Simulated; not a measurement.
# Zn8Sb8, revPBE: a self-consistent calculation at fixed positions

Program: an electronic-structure code (development build), plane waves with its own PAW datasets. The cell is strained, with displaced atoms. It was generated, and needn't be a real material.

## Input

Lengths are in Å, energies in eV and positions fractional. Keys for the starting density, mixing and convergence are left out.

```yaml
crystal:
  lattice:
    - [6.16283, -0.018126, 0.028073]
    - [-0.022566, 7.738263, -0.130164]
    - [0.036638, -0.136453, 8.072135]
  atoms:
    - { symbol: Zn, position: [0.453857, 0.133113, 0.932502] }
    - { symbol: Zn, position: [0.009231, 0.882169, 0.366912] }
    - { symbol: Zn, position: [0.957793, 0.364899, 0.161789] }
    - { symbol: Zn, position: [0.544544, 0.592913, 0.657386] }
    - { symbol: Zn, position: [0.542363, 0.898293, 0.128704] }
    - { symbol: Zn, position: [0.967012, 0.06319, 0.686365] }
    - { symbol: Zn, position: [0.105081, 0.652942, 0.879786] }
    - { symbol: Zn, position: [0.440036, 0.393446, 0.371836] }
    - { symbol: Sb, position: [0.080356, 0.04572, 0.127726] }
    - { symbol: Sb, position: [0.345402, 0.926053, 0.634146] }
    - { symbol: Sb, position: [0.595129, 0.443647, 0.874872] }
    - { symbol: Sb, position: [0.840274, 0.614118, 0.383837] }
    - { symbol: Sb, position: [0.874458, 0.942495, 0.892471] }
    - { symbol: Sb, position: [0.632283, 0.076763, 0.409811] }
    - { symbol: Sb, position: [0.350647, 0.58594, 0.081195] }
    - { symbol: Sb, position: [0.156731, 0.381922, 0.56919] }
kpoints:
  mp_grid: { grid: [3, 3, 3], shift: [0.0, 0.5, 0.5] }
magnetization:
  spin_polarized: false
scf:
  occupations: { method: fermi_dirac }
  lower_state_search: "off"
hamiltonian:
  pseudopotentials: { kind: paw }
  xc: revpbe
basis:
  ecutwfc: 420
```

## Result

- Free energy: -78500.4703 eV per cell, -4906.2794 eV per atom (its zero depends on the PAW datasets)
- Energy extrapolated to zero smearing: -78500.4359 eV per cell
- Valence electrons: 216
- k-points at the start of the run: 14
- Spin: not polarised

Electrons near each atom are the smooth valence density's integral over a sphere (radii in Å: Zn 1.40, Sb 1.40). The spheres may overlap, only waves up to 11 Å⁻¹ are summed, and the values aren't ionic charges.

| Atom | Electrons |
|---|---|
| Zn 1 | 11.17 |
| Zn 2 | 11.55 |
| Zn 3 | 11.08 |
| Zn 4 | 11.51 |
| Zn 5 | 11.22 |
| Zn 6 | 11.83 |
| Zn 7 | 11.30 |
| Zn 8 | 11.29 |
| Sb 9 | 13.44 |
| Sb 10 | 13.14 |
| Sb 11 | 13.52 |
| Sb 12 | 13.20 |
| Sb 13 | 13.76 |
| Sb 14 | 13.15 |
| Sb 15 | 13.42 |
| Sb 16 | 13.12 |

Long-wave Fourier components of the smooth valence density, as its integral over the cell times exp(-iG·r), in electrons:

| h k l | d, Å | Re | Im |
|---|---|---|---|
| 0 0 1 | 8.069 | 4.74 | -0.82 |
| 0 1 0 | 7.735 | 8.37 | 4.37 |
| 1 0 0 | 6.163 | -0.74 | -4.66 |
| 0 1 -1 | 5.680 | 7.01 | 2.98 |
| 0 1 1 | 5.492 | 1.41 | 4.48 |
| 1 0 1 | 4.919 | 4.10 | -11.2 |
| 1 0 -1 | 4.877 | -8.67 | 3.76 |
| 1 -1 0 | 4.833 | 18.5 | 2.80 |
| 1 1 0 | 4.807 | 15.6 | 11.5 |
| 1 -1 1 | 4.198 | -2.69 | 11.8 |
| 1 1 -1 | 4.155 | 12.6 | -13.1 |
| 1 1 1 | 4.104 | 17.3 | 16.7 |
| 1 -1 -1 | 4.096 | -7.41 | -2.47 |
| 0 0 2 | 4.034 | 9.61 | 5.05 |

This state isn't known to be the ground state.
